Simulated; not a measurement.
# NdSi2Ni2, PBE: a self-consistent calculation at fixed positions

Program: an electronic-structure code (development build), plane waves with its own PAW datasets. The cell is a known structure type with other elements put in, then strained and with its atoms displaced. It was generated, and needn't be a real material.

## Input

Lengths are in Å, energies in eV and positions fractional. Keys for the starting density, mixing and convergence are left out.

```yaml
crystal:
  lattice:
    - [-0.036299, 4.011333, 0.046924]
    - [3.93607, -0.036299, 0.037434]
    - [1.904964, 1.931207, -4.590479]
  atoms:
    - { symbol: Nd, position: [0.993122, 0.005628, 0.008064] }
    - { symbol: Si, position: [0.388675, 0.348528, 0.252379] }
    - { symbol: Si, position: [0.62606, 0.617405, 0.741104] }
    - { symbol: Ni, position: [0.752541, 0.239525, 0.505415] }
    - { symbol: Ni, position: [0.252723, 0.758429, 0.500529] }
kpoints:
  mp_grid: { grid: [5, 5, 4], shift: [0.5, 0.0, 0.5] }
magnetization:
  spin_polarized: true
scf:
  occupations: { method: fermi_dirac }
hamiltonian:
  pseudopotentials: { kind: paw }
  xc: pbe
basis:
  ecutwfc: 420
```

## Result

- Free energy: -20285.6201 eV per cell, -4057.1240 eV per atom (its zero depends on the PAW datasets)
- Energy extrapolated to zero smearing: -20285.5324 eV per cell
- Valence electrons: 58
- k-points at the start of the run: 50
- Spin: collinear
- Total spin moment of the cell: about 3.2 μB

Electrons near each atom are the smooth valence density's integral over a sphere (radii in Å: Nd 1.40, Si 1.40, Ni 1.38). The spheres may overlap, only waves up to 11 Å⁻¹ are summed, and the values aren't ionic charges. The spin moments are the program's own, from other spheres that don't overlap.

| Atom | Electrons | Spin moment, μB |
|---|---|---|
| Nd 1 | 11.69 | 3.04 |
| Si 2 | 3.89 | -0.01 |
| Si 3 | 3.91 | -0.01 |
| Ni 4 | 18.11 | 0.02 |
| Ni 5 | 18.11 | 0.02 |

Long-wave Fourier components of the smooth valence density, as its integral over the cell times exp(-iG·r), in electrons:

| h k l | d, Å | Re | Im |
|---|---|---|---|
| 0 0 1 | 4.631 | -22.0 | 0.09 |
| 1 0 0 | 3.713 | 5.65 | 0.49 |
| 1 0 1 | 3.648 | 5.48 | 0.01 |
| 0 1 0 | 3.647 | 7.64 | -0.54 |
| 0 1 1 | 3.596 | 4.29 | -1.01 |
| 1 -1 0 | 2.835 | -18.6 | 0.77 |
| 1 1 1 | 2.783 | -18.6 | 0.67 |
| 1 0 -1 | 2.475 | 6.04 | 0.41 |
| 0 1 -1 | 2.452 | 3.77 | 0.11 |
| 1 -1 -1 | 2.421 | 28.8 | 0.50 |
| 1 0 2 | 2.418 | 6.15 | -0.32 |
| 1 1 0 | 2.418 | 28.7 | -0.22 |
| 1 -1 1 | 2.415 | 28.5 | -0.84 |
| 0 1 2 | 2.406 | 5.93 | -0.55 |

This state isn't known to be the ground state. An open f shell has many self-consistent states, and a run often ends in a higher one.
